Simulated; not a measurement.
# Ag2Al2S4, r2SCAN: a self-consistent calculation at fixed positions

Program: an electronic-structure code (development build), plane waves with its own PAW datasets. The cell is strained, with displaced atoms. It was generated, and needn't be a real material.

## Input

Lengths are in Å, energies in eV and positions fractional. Keys for the starting density, mixing and convergence are left out.

```yaml
crystal:
  lattice:
    - [0.016997, 5.527766, 7.0e-05]
    - [5.530126, 0.016997, 0.075411]
    - [2.705632, 2.772319, -4.881936]
  atoms:
    - { symbol: Ag, position: [0.99608, 0.018485, 0.992851] }
    - { symbol: Ag, position: [0.743712, 0.263922, 0.50175] }
    - { symbol: Al, position: [0.497496, 0.483805, 0.000844] }
    - { symbol: Al, position: [0.244546, 0.752406, 0.492041] }
    - { symbol: S, position: [0.379548, 0.408082, 0.755897] }
    - { symbol: S, position: [0.558383, 0.12903, 0.259255] }
    - { symbol: S, position: [0.897476, 0.820348, 0.724784] }
    - { symbol: S, position: [0.191917, 0.612756, 0.252768] }
kpoints:
  mp_grid: { grid: [4, 4, 4], shift: [0.5, 0.0, 0.5] }
magnetization:
  spin_polarized: false
scf:
  occupations: { method: cold, width: 0.0104 }
  lower_state_search: "off"
hamiltonian:
  pseudopotentials: { kind: paw }
  xc: r2scan
basis:
  ecutwfc: 500
```

## Result

- Free energy: -19917.5564 eV per cell, -2489.6945 eV per atom (its zero depends on the PAW datasets)
- Energy extrapolated to zero smearing: -19917.5564 eV per cell
- Valence electrons: 68
- k-points at the start of the run: 32
- Spin: not polarised

Electrons near each atom are the smooth valence density's integral over a sphere (radii in Å: Ag 1.40, Al 1.40, S 1.32). The spheres may overlap, only waves up to 11 Å⁻¹ are summed, and the values aren't ionic charges.

| Atom | Electrons |
|---|---|
| Ag 1 | 18.09 |
| Ag 2 | 18.18 |
| Al 3 | 3.07 |
| Al 4 | 3.19 |
| S 5 | 5.74 |
| S 6 | 5.71 |
| S 7 | 5.68 |
| S 8 | 5.72 |

Long-wave Fourier components of the smooth valence density, as the integral over the cell of the density times exp(-iG·r), in electrons:

| h k l | d, Å | Re | Im |
|---|---|---|---|
| 0 0 1 | 4.918 | -0.89 | 0.77 |
| 0 1 0 | 4.877 | 10.9 | -15.2 |
| 1 0 1 | 4.819 | 12.2 | -11.1 |
| 1 0 0 | 4.819 | 11.7 | 11.9 |
| 0 1 1 | 4.764 | 13.6 | 11.0 |
| 1 1 1 | 3.921 | -0.05 | -0.17 |
| 1 -1 0 | 3.897 | 0.29 | -0.89 |
| 1 1 0 | 3.095 | 26.9 | 9.13 |
| 1 -1 1 | 3.084 | 27.4 | 14.4 |
| 1 1 2 | 3.037 | 26.7 | -11.0 |
| 1 -1 -1 | 3.026 | 25.2 | -6.62 |
| 0 1 -1 | 2.855 | 13.4 | 10.3 |
| 1 0 2 | 2.820 | 13.4 | 13.9 |
| 1 0 -1 | 2.820 | 13.3 | -13.9 |

This state isn't known to be the ground state.
